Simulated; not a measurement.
# PtO2Mo2, LDA: a self-consistent calculation at fixed positions

Program: an electronic-structure code (development build), plane waves with its own PAW datasets. The cell is a known structure type with other elements put in, at an estimated volume. It was generated, and needn't be a real material.

## Input

Lengths are in Å, energies in eV and positions fractional. Keys for the starting density, mixing and convergence are left out.

```yaml
crystal:
  lattice:
    - [0.0, 2.90628269, 0.0]
    - [4.40114324, 0.0, 0.0]
    - [2.20057112, 1.45314084, -4.78143785]
  atoms:
    - { symbol: Pt, position: [0.0, 0.0, 0.0] }
    - { symbol: O, position: [0.3627, 0.8627, 0.2746] }
    - { symbol: O, position: [0.6373, 0.1373, 0.7254] }
    - { symbol: Mo, position: [0.35758, 0.35758, 0.28484] }
    - { symbol: Mo, position: [0.64242, 0.64242, 0.71516] }
kpoints:
  mp_grid: { grid: [6, 5, 4], shift: [0.0, 0.0, 0.0] }
magnetization:
  spin_polarized: false
scf:
  occupations: { method: tetrahedron }
  lower_state_search: "off"
hamiltonian:
  pseudopotentials: { kind: paw }
  xc: lda
basis:
  ecutwfc: 420
```

## Result

- Free energy: -23034.9270 eV per cell, -4606.9854 eV per atom (its zero depends on the PAW datasets)
- Valence electrons: 58
- k-points at the start of the run: 62
- Spin: not polarised

Electrons near each atom are the smooth valence density's integral over a sphere (radii in Å: Pt 1.40, O 0.95, Mo 1.40). The spheres may overlap, only waves up to 11 Å⁻¹ are summed, and the values aren't ionic charges.

| Atom | Electrons |
|---|---|
| Pt 1 | 17.83 |
| O 2 | 5.78 |
| O 3 | 5.78 |
| Mo 4 | 12.59 |
| Mo 5 | 12.59 |

Long-wave Fourier components of the smooth valence density, as its integral over the cell times exp(-iG·r), in electrons:

| h k l | d, Å | Re | Im |
|---|---|---|---|
| 0 0 1 | 4.781 | 8.28 | 0.00 |
| 0 1 0 | 3.998 | 7.35 | 0.00 |
| 0 1 1 | 3.998 | 7.35 | 0.00 |
| 1 0 0 | 2.781 | -4.05 | 0.00 |
| 1 0 1 | 2.781 | -4.05 | 0.00 |
| 0 1 -1 | 2.582 | 14.1 | 0.00 |
| 0 1 2 | 2.582 | 14.1 | 0.00 |
| 1 1 1 | 2.425 | 13.0 | 0.00 |
| 1 -1 0 | 2.425 | 13.0 | 0.00 |
| 0 0 2 | 2.391 | -8.93 | 0.00 |
| 0 2 1 | 2.201 | 24.5 | 0.00 |
| 1 1 0 | 2.163 | 6.24 | 0.00 |
| 1 1 2 | 2.163 | 6.24 | 0.00 |
| 1 -1 -1 | 2.163 | 6.24 | 0.00 |

This state isn't known to be the ground state.
